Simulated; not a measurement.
# Si2BTi4, PBE: a self-consistent calculation at fixed positions

Program: an electronic-structure code (development build), plane waves with its own PAW datasets. The cell is a known structure type with other elements put in, then strained and with its atoms displaced. It was generated, and needn't be a real material.

## Input

Lengths are in Å, energies in eV and positions fractional. Keys for the starting density, mixing and convergence are left out.

```yaml
crystal:
  lattice:
    - [4.486805, -0.009143, -0.191979]
    - [-2.251321, 3.955441, 0.050397]
    - [-2.508879, 1.249451, 6.440781]
  atoms:
    - { symbol: Si, position: [0.405111, 0.58026, 0.227445] }
    - { symbol: Si, position: [0.248127, 0.744814, 0.796491] }
    - { symbol: B, position: [0.130722, 0.877796, 0.370031] }
    - { symbol: Ti, position: [0.839981, 0.170842, 0.50294] }
    - { symbol: Ti, position: [0.699761, 0.306141, 0.10345] }
    - { symbol: Ti, position: [0.00722, 0.018819, 0.988083] }
    - { symbol: Ti, position: [0.509363, 0.467145, 0.609293] }
kpoints:
  mp_grid: { grid: [5, 5, 3], shift: [0.5, 0.5, 0.5] }
magnetization:
  spin_polarized: false
scf:
  occupations: { method: fermi_dirac }
  lower_state_search: "off"
hamiltonian:
  pseudopotentials: { kind: paw }
  xc: pbe
basis:
  ecutwfc: 420
```

## Result

- Free energy: -11424.3137 eV per cell, -1632.0448 eV per atom (its zero depends on the PAW datasets)
- Energy extrapolated to zero smearing: -11424.1532 eV per cell
- Valence electrons: 59
- k-points at the start of the run: 38
- Spin: not polarised

Electrons near each atom are the smooth valence density's integral over a sphere (radii in Å: Si 1.40, B 1.15, Ti 1.40). The spheres may overlap, only waves up to 11 Å⁻¹ are summed, and the values aren't ionic charges.

| Atom | Electrons |
|---|---|
| Si 1 | 3.38 |
| Si 2 | 3.14 |
| B 3 | 2.32 |
| Ti 4 | 10.95 |
| Ti 5 | 11.04 |
| Ti 6 | 10.91 |
| Ti 7 | 10.98 |

Long-wave Fourier components of the smooth valence density, as its integral over the cell times exp(-iG·r), in electrons:

| h k l | d, Å | Re | Im |
|---|---|---|---|
| 0 0 1 | 6.342 | -0.22 | -0.69 |
| 0 1 0 | 3.885 | 0.87 | -14.6 |
| 1 -1 -1 | 3.871 | 2.29 | -15.4 |
| 1 0 0 | 3.745 | 1.70 | 11.3 |
| 1 0 -1 | 3.707 | 3.16 | 1.24 |
| 0 1 1 | 3.619 | 3.88 | -1.05 |
| 1 -1 0 | 3.535 | 4.83 | 0.29 |
| 0 0 2 | 3.171 | 16.3 | -12.2 |
| 1 -1 -2 | 3.113 | 8.68 | 5.55 |
| 0 1 -1 | 3.074 | 9.54 | 3.21 |
| 1 0 1 | 2.892 | 9.71 | -3.33 |
| 1 0 -2 | 2.841 | 1.00 | -2.08 |
| 0 1 2 | 2.709 | -0.16 | 0.81 |
| 1 -1 1 | 2.644 | -1.15 | 0.20 |

This state isn't known to be the ground state.
